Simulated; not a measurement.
# C2O4, PBE: a self-consistent calculation at fixed positions

Program: an electronic-structure code (development build), plane waves with its own PAW datasets. The cell is a known structure type with other elements put in, at an estimated volume. It was generated, and needn't be a real material.

## Input

Lengths are in Å, energies in eV and positions fractional. Keys for the starting density, mixing and convergence are left out.

```yaml
crystal:
  lattice:
    - [3.814703, 0.0, 0.0]
    - [0.0, 3.814703, 0.0]
    - [0.0, 0.0, 2.477476]
  atoms:
    - { symbol: C, position: [0.0, 0.0, 0.0] }
    - { symbol: C, position: [0.5, 0.5, 0.5] }
    - { symbol: O, position: [0.30604, 0.30604, 0.0] }
    - { symbol: O, position: [0.19396, 0.80604, 0.5] }
    - { symbol: O, position: [0.69396, 0.69396, 0.0] }
    - { symbol: O, position: [0.80604, 0.19396, 0.5] }
kpoints:
  mp_grid: { grid: [5, 5, 7], shift: [0.0, 0.0, 0.5] }
magnetization:
  spin_polarized: false
scf:
  occupations: { method: fermi_dirac }
  lower_state_search: "off"
hamiltonian:
  pseudopotentials: { kind: paw }
  xc: pbe
basis:
  ecutwfc: 420
```

## Result

- Free energy: -2756.5980 eV per cell, -459.4330 eV per atom (its zero depends on the PAW datasets)
- Energy extrapolated to zero smearing: -2756.5972 eV per cell
- Valence electrons: 32
- k-points at the start of the run: 24
- Spin: not polarised

Electrons near each atom are the smooth valence density's integral over a sphere (radii in Å: C 1.06, O 0.95). The spheres may overlap, only waves up to 11 Å⁻¹ are summed, and the values aren't ionic charges.

| Atom | Electrons |
|---|---|
| C 1 | 4.15 |
| C 2 | 4.15 |
| O 3 | 5.82 |
| O 4 | 5.82 |
| O 5 | 5.82 |
| O 6 | 5.82 |

Long-wave Fourier components of the smooth valence density, as its integral over the cell times exp(-iG·r), in electrons:

| h k l | d, Å | Re | Im |
|---|---|---|---|
| 1 1 0 | 2.697 | 5.19 | 0.00 |
| 1 -1 0 | 2.697 | 5.19 | 0.00 |
| 0 1 1 | 2.078 | -2.14 | 0.00 |
| 0 1 -1 | 2.078 | -2.14 | 0.00 |
| 1 0 1 | 2.078 | -2.14 | 0.00 |
| 1 0 -1 | 2.078 | -2.14 | 0.00 |
| 0 2 0 | 1.907 | -6.61 | 0.00 |
| 2 0 0 | 1.907 | -6.61 | 0.00 |
| 1 1 1 | 1.825 | -9.40 | 0.00 |
| 1 1 -1 | 1.825 | -9.40 | 0.00 |
| 1 -1 1 | 1.825 | 9.40 | 0.00 |
| 1 -1 -1 | 1.825 | 9.40 | 0.00 |
| 1 2 0 | 1.706 | 5.81 | 0.00 |
| 1 -2 0 | 1.706 | -5.81 | 0.00 |

This state isn't known to be the ground state.
